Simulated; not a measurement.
# La2Si4Co4, r2SCAN: a self-consistent calculation at fixed positions

Program: an electronic-structure code (development build), plane waves with its own PAW datasets. The cell is a slab in vacuum. It was generated, and needn't be a real material.

## Input

Lengths are in Å, energies in eV and positions fractional. Keys for the starting density, mixing and convergence are left out.

```yaml
crystal:
  lattice:
    - [4.126654, 0.0, 0.0]
    - [-2.042546, 5.635002, 0.0]
    - [0.0, 0.0, 23.887959]
  atoms:
    - { symbol: La, position: [0.143653, 0.148021, 0.41632901] }
    - { symbol: La, position: [0.247847, 0.408467, 0.58580307] }
    - { symbol: Si, position: [0.424304, 0.812605, 0.3558278] }
    - { symbol: Si, position: [0.556037, 0.127849, 0.52745071] }
    - { symbol: Si, position: [0.760871, 0.496678, 0.47853859] }
    - { symbol: Si, position: [0.905092, 0.74062, 0.6441722] }
    - { symbol: Co, position: [0.807938, 0.552892, 0.38004041] }
    - { symbol: Co, position: [0.974624, 0.862529, 0.53701026] }
    - { symbol: Co, position: [0.401578, 0.761069, 0.45583121] }
    - { symbol: Co, position: [0.553475, 0.029893, 0.61627585] }
kpoints:
  mp_grid: { grid: [5, 3, 1], shift: [0.0, 0.0, 0.0] }
magnetization:
  spin_polarized: false
scf:
  occupations: { method: cold, width: 0.0177 }
  lower_state_search: "off"
hamiltonian:
  pseudopotentials: { kind: paw }
  xc: r2scan
efield:
  axis: 3
  dipole_correction: true
  amplitude: 0.076
basis:
  ecutwfc: 500
```

## Result

- Free energy: -35607.8385 eV per cell, -3560.7838 eV per atom (its zero depends on the PAW datasets)
- Energy extrapolated to zero smearing: -35607.8381 eV per cell
- Valence electrons: 106
- k-points at the start of the run: 8
- Spin: not polarised

Electrons near each atom are the smooth valence density's integral over a sphere (radii in Å: La 1.40, Si 1.40, Co 1.39). The spheres may overlap, only waves up to 11 Å⁻¹ are summed, and the values aren't ionic charges.

| Atom | Electrons |
|---|---|
| La 1 | 8.17 |
| La 2 | 8.22 |
| Si 3 | 3.09 |
| Si 4 | 3.66 |
| Si 5 | 3.46 |
| Si 6 | 2.95 |
| Co 7 | 16.37 |
| Co 8 | 16.47 |
| Co 9 | 16.49 |
| Co 10 | 16.46 |

Long-wave Fourier components of the smooth valence density, as its integral over the cell times exp(-iG·r), in electrons:

| h k l | d, Å | Re | Im |
|---|---|---|---|
| 0 0 1 | 23.888 | -88.8 | -0.77 |
| 0 0 2 | 11.944 | 47.0 | 0.97 |
| 0 0 3 | 7.963 | -3.11 | -0.53 |
| 0 0 4 | 5.972 | -23.4 | -0.12 |
| 0 1 0 | 5.635 | 9.91 | 22.2 |
| 0 1 1 | 5.484 | -3.47 | -3.89 |
| 0 1 -1 | 5.484 | -15.7 | -36.2 |
| 0 1 2 | 5.096 | -0.75 | -8.58 |
| 0 1 -2 | 5.096 | 18.1 | 39.3 |
| 0 0 5 | 4.778 | 26.5 | 0.41 |
| 0 1 3 | 4.600 | 1.40 | 8.03 |
| 0 1 -3 | 4.600 | -16.1 | -31.2 |
| 0 1 4 | 4.098 | 0.60 | 4.00 |
| 0 1 -4 | 4.098 | 10.3 | 16.8 |

This state isn't known to be the ground state.
